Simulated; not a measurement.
# Yb3Pd3AuTl2, PBE: a self-consistent calculation at fixed positions

Program: an electronic-structure code (development build), plane waves with its own PAW datasets. The cell is a crystal's, with a point defect. It was generated, and needn't be a real material.

## Input

Lengths are in Å, energies in eV and positions fractional. Keys for the starting density, mixing and convergence are left out.

```yaml
crystal:
  lattice:
    - [3.890699, 6.738231, -0.088946]
    - [-3.610883, 6.576679, 0.122847]
    - [-0.10698, 0.009887, 3.864928]
  atoms:
    - { symbol: Yb, position: [0.574706, 0.403371, 0.493515] }
    - { symbol: Yb, position: [0.419592, 0.977297, 0.499082] }
    - { symbol: Yb, position: [0.989212, 0.543499, 0.516816] }
    - { symbol: Pd, position: [0.026175, 0.971213, 0.569774] }
    - { symbol: Pd, position: [0.350683, 0.31733, 0.999776] }
    - { symbol: Pd, position: [0.675107, 0.693996, 0.998189] }
    - { symbol: Au, position: [0.189697, 0.784914, 0.018553] }
    - { symbol: Tl, position: [0.745562, 0.043744, 0.083336] }
    - { symbol: Tl, position: [0.013651, 0.245894, 0.020975] }
kpoints:
  mp_grid: { grid: [3, 3, 5], shift: [0.0, 0.0, 0.0] }
magnetization:
  spin_polarized: false
scf:
  occupations: { method: fermi_dirac }
  lower_state_search: "off"
hamiltonian:
  pseudopotentials: { kind: paw }
  xc: pbe
basis:
  ecutwfc: 420
```

## Result

- Free energy: -98342.7831 eV per cell, -10926.9759 eV per atom (its zero depends on the PAW datasets)
- Energy extrapolated to zero smearing: -98342.6074 eV per cell
- Valence electrons: 171
- k-points at the start of the run: 23
- Spin: not polarised

Electrons near each atom are the smooth valence density's integral over a sphere (radii in Å: Yb 1.40, Pd 1.40, Au 1.40, Tl 1.40). The spheres may overlap, only waves up to 11 Å⁻¹ are summed, and the values aren't ionic charges.

| Atom | Electrons |
|---|---|
| Yb 1 | 22.05 |
| Yb 2 | 22.09 |
| Yb 3 | 22.11 |
| Pd 4 | 17.98 |
| Pd 5 | 17.36 |
| Pd 6 | 17.34 |
| Au 7 | 18.28 |
| Tl 8 | 11.52 |
| Tl 9 | 11.52 |

Long-wave Fourier components of the smooth valence density, as its integral over the cell times exp(-iG·r), in electrons:

| h k l | d, Å | Re | Im |
|---|---|---|---|
| 1 1 0 | 6.653 | -1.07 | -0.80 |
| 1 0 0 | 6.648 | -0.56 | -6.12 |
| 0 1 0 | 6.409 | 1.14 | 2.35 |
| 2 1 0 | 3.890 | 9.42 | -0.60 |
| 0 0 1 | 3.860 | -10.6 | -0.02 |
| 1 2 0 | 3.746 | 25.7 | -13.9 |
| 1 -1 0 | 3.744 | 0.53 | -25.9 |
| 1 0 -1 | 3.408 | -2.27 | -9.90 |
| 0 1 1 | 3.385 | -0.34 | 3.93 |
| 1 1 1 | 3.349 | 3.68 | 7.49 |
| 1 1 -1 | 3.329 | -1.59 | 6.51 |
| 2 2 0 | 3.326 | 40.4 | 25.3 |
| 2 0 0 | 3.324 | 28.1 | -9.62 |
| 1 0 1 | 3.273 | 4.26 | 2.82 |

This state isn't known to be the ground state.
